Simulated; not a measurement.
# Li2O8P2Ni2, r2SCAN: a self-consistent calculation at fixed positions

Program: an electronic-structure code (development build), plane waves with its own PAW datasets. The cell is strained, with displaced atoms. It was generated, and needn't be a real material.

## Input

Lengths are in Å, energies in eV and positions fractional. Keys for the starting density, mixing and convergence are left out.

```yaml
crystal:
  lattice:
    - [2.764367, 4.036774, 0.070845]
    - [2.845868, -4.090505, 0.019619]
    - [-0.1034, -0.0386, -6.232511]
  atoms:
    - { symbol: Li, position: [0.679161, 0.32267, 0.746958] }
    - { symbol: Li, position: [0.321033, 0.662495, 0.253614] }
    - { symbol: O, position: [0.241072, 0.755713, 0.957673] }
    - { symbol: O, position: [0.745924, 0.247308, 0.450015] }
    - { symbol: O, position: [0.764192, 0.243472, 0.04438] }
    - { symbol: O, position: [0.229242, 0.756177, 0.536054] }
    - { symbol: P, position: [0.348323, 0.648585, 0.74554] }
    - { symbol: P, position: [0.651624, 0.33505, 0.245568] }
    - { symbol: O, position: [0.707194, 0.765185, 0.749507] }
    - { symbol: O, position: [0.30652, 0.232042, 0.252115] }
    - { symbol: O, position: [0.764224, 0.686346, 0.242552] }
    - { symbol: O, position: [0.240568, 0.300912, 0.748868] }
    - { symbol: Ni, position: [0.994034, 0.004333, 0.996005] }
    - { symbol: Ni, position: [0.007334, 0.005623, 0.500258] }
kpoints:
  mp_grid: { grid: [4, 4, 3], shift: [0.0, 0.0, 0.0] }
magnetization:
  spin_polarized: false
scf:
  occupations: { method: tetrahedron }
  lower_state_search: "off"
hamiltonian:
  pseudopotentials: { kind: paw }
  xc: r2scan
basis:
  ecutwfc: 500
```

## Result

- Free energy: -18173.1345 eV per cell, -1298.0810 eV per atom (its zero depends on the PAW datasets)
- Valence electrons: 100
- k-points at the start of the run: 26
- Spin: not polarised

Electrons near each atom are the smooth valence density's integral over a sphere (radii in Å: Li 1.40, O 0.95, P 1.39, Ni 1.38). The spheres may overlap, only waves up to 11 Å⁻¹ are summed, and the values aren't ionic charges.

| Atom | Electrons |
|---|---|
| Li 1 | 3.27 |
| Li 2 | 3.32 |
| O 3 | 5.86 |
| O 4 | 6.01 |
| O 5 | 5.97 |
| O 6 | 5.89 |
| P 7 | 8.36 |
| P 8 | 9.64 |
| O 9 | 5.81 |
| O 10 | 5.87 |
| O 11 | 5.81 |
| O 12 | 5.83 |
| Ni 13 | 17.51 |
| Ni 14 | 17.46 |

Long-wave Fourier components of the smooth valence density, as its integral over the cell times exp(-iG·r), in electrons:

| h k l | d, Å | Re | Im |
|---|---|---|---|
| 0 0 1 | 6.230 | 0.03 | -0.16 |
| 0 1 0 | 4.659 | 23.9 | -1.37 |
| 1 0 0 | 4.573 | 24.7 | 0.06 |
| 1 -1 0 | 4.063 | 24.1 | -0.74 |
| 0 1 -1 | 3.767 | 6.15 | -0.45 |
| 1 0 -1 | 3.748 | -5.49 | 0.87 |
| 0 1 1 | 3.696 | -5.94 | 0.94 |
| 1 0 1 | 3.628 | 5.84 | 2.46 |
| 1 -1 -1 | 3.423 | 7.97 | 0.59 |
| 1 -1 1 | 3.383 | -7.68 | 3.20 |
| 0 0 2 | 3.115 | 18.0 | 0.69 |
| 1 1 0 | 2.804 | 32.6 | -0.09 |
| 1 0 -2 | 2.616 | 30.1 | -0.75 |
| 0 1 -2 | 2.614 | 30.2 | -0.89 |

This state isn't known to be the ground state.
